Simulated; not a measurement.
# Hf2La2Cs2S6, PBEsol with spin-orbit coupling: a self-consistent calculation at fixed positions

Program: an electronic-structure code (development build), plane waves with its own PAW datasets. The cell is a known structure type with other elements put in, at an estimated volume. It was generated, and needn't be a real material.

## Input

Lengths are in Å, energies in eV and positions fractional. Keys for the starting density, mixing and convergence are left out.

```yaml
crystal:
  lattice:
    - [4.280576, 0.0, 0.0]
    - [2.140288, -7.650161, 0.0]
    - [0.0, 0.0, -11.095138]
  atoms:
    - { symbol: Hf, position: [0.45581, 0.08838, 0.75] }
    - { symbol: Hf, position: [0.54419, 0.91162, 0.25] }
    - { symbol: La, position: [0.0, 0.0, 0.0] }
    - { symbol: La, position: [0.0, 0.0, 0.5] }
    - { symbol: Cs, position: [0.74254, 0.51492, 0.75] }
    - { symbol: Cs, position: [0.25746, 0.48508, 0.25] }
    - { symbol: S, position: [0.37349, 0.25302, 0.9474] }
    - { symbol: S, position: [0.62651, 0.74698, 0.4474] }
    - { symbol: S, position: [0.62651, 0.74698, 0.0526] }
    - { symbol: S, position: [0.37349, 0.25302, 0.5526] }
    - { symbol: S, position: [0.06187, 0.87626, 0.75] }
    - { symbol: S, position: [0.93813, 0.12374, 0.25] }
kpoints:
  mp_grid: { grid: [5, 3, 2], shift: [0.5, 0.5, 0.5] }
magnetization:
  noncollinear: true
  spin_orbit: true
scf:
  occupations: { method: fermi_dirac }
hamiltonian:
  pseudopotentials: { kind: paw_fr }
  xc: pbesol
basis:
  ecutwfc: 420
```

## Result

- Free energy: -60072.3829 eV per cell, -5006.0319 eV per atom (its zero depends on the PAW datasets)
- Energy extrapolated to zero smearing: -60072.2306 eV per cell
- Valence electrons: 128
- k-points at the start of the run: 8
- Spin: spinor wavefunctions, with every site's spin moment under 0.01 μB

Electrons near each atom are the smooth valence density's integral over a sphere (radii in Å: Hf 1.40, La 1.40, Cs 1.40, S 1.32). The spheres may overlap, only waves up to 11 Å⁻¹ are summed, and the values aren't ionic charges.

| Atom | Electrons |
|---|---|
| Hf 1 | 23.92 |
| Hf 2 | 23.92 |
| La 3 | 8.24 |
| La 4 | 8.24 |
| Cs 5 | 6.68 |
| Cs 6 | 6.68 |
| S 7 | 5.31 |
| S 8 | 5.31 |
| S 9 | 5.31 |
| S 10 | 5.31 |
| S 11 | 5.34 |
| S 12 | 5.34 |

Long-wave Fourier components of the smooth valence density, as its integral over the cell times exp(-iG·r), in electrons:

| h k l | d, Å | Re | Im |
|---|---|---|---|
| 0 1 0 | 7.650 | 51.7 | 0.00 |
| 0 1 1 | 6.298 | 22.8 | 0.00 |
| 0 1 -1 | 6.298 | -22.8 | 0.00 |
| 0 0 2 | 5.548 | -36.2 | 0.00 |
| 0 1 2 | 4.491 | -18.4 | 0.00 |
| 0 1 -2 | 4.491 | -18.4 | 0.00 |
| 1 0 0 | 4.122 | -31.5 | 0.00 |
| 1 1 0 | 4.122 | -31.5 | 0.00 |
| 1 0 1 | 3.864 | 8.25 | 0.00 |
| 1 0 -1 | 3.864 | -8.25 | 0.00 |
| 1 1 1 | 3.864 | -8.25 | 0.00 |
| 1 1 -1 | 3.864 | 8.25 | 0.00 |
| 0 2 0 | 3.825 | 23.1 | 0.00 |
| 0 2 1 | 3.616 | 29.1 | 0.00 |

This state isn't known to be the ground state.
